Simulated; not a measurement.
# Sn2, PBE: a self-consistent calculation at fixed positions

Program: an electronic-structure code (development build), plane waves with its own PAW datasets. The system is an isolated atom, molecule or cluster in a periodic box.

## Input

Lengths are in Å, energies in eV and positions fractional. Keys for the starting density, mixing and convergence are left out.

```yaml
crystal:
  lattice:
    - [6.816915, 0.0, 0.0]
    - [0.0, 9.479432, 0.0]
    - [0.0, 0.0, 12.068614]
  atoms:
    - { symbol: Sn, position: [0.621646, 0.850257, 0.368798] }
    - { symbol: Sn, position: [0.535766, 0.978209, 0.564533] }
kpoints:
  mp_grid: { grid: [1, 1, 1], shift: [0.0, 0.0, 0.0] }
magnetization:
  spin_polarized: false
scf:
  occupations: { method: fermi_dirac }
  lower_state_search: "off"
hamiltonian:
  pseudopotentials: { kind: paw }
  xc: pbe
basis:
  ecutwfc: 420
```

## Result

- Free energy: -12044.5005 eV per cell, -6022.2502 eV per atom (its zero depends on the PAW datasets)
- Energy extrapolated to zero smearing: -12044.3248 eV per cell
- Valence electrons: 28
- k-points at the start of the run: 1
- Spin: not polarised

Electrons near each atom are the smooth valence density's integral over a sphere (radii in Å: Sn 1.40). The spheres may overlap, only waves up to 11 Å⁻¹ are summed, and the values aren't ionic charges.

| Atom | Electrons |
|---|---|
| Sn 1 | 12.09 |
| Sn 2 | 12.09 |

Long-wave Fourier components of the smooth valence density, as its integral over the cell times exp(-iG·r), in electrons:

| h k l | d, Å | Re | Im |
|---|---|---|---|
| 0 0 1 | 12.069 | -21.4 | -4.54 |
| 0 1 0 | 9.479 | 20.6 | 12.3 |
| 0 1 1 | 7.455 | -9.63 | -8.93 |
| 0 1 -1 | 7.455 | -23.2 | -7.93 |
| 1 0 0 | 6.817 | -20.9 | 11.3 |
| 0 0 2 | 6.034 | 7.23 | 3.22 |
| 1 0 1 | 5.936 | 21.5 | -6.29 |
| 1 0 -1 | 5.936 | 11.4 | -9.70 |
| 1 1 0 | 5.535 | -23.0 | -1.02 |
| 1 -1 0 | 5.535 | -9.28 | 15.6 |
| 0 1 2 | 5.090 | -0.73 | -1.05 |
| 0 1 -2 | 5.090 | 15.0 | 1.81 |
| 1 1 1 | 5.031 | 15.9 | 4.12 |
| 1 1 -1 | 5.031 | 19.5 | -3.26 |

This state isn't known to be the ground state.
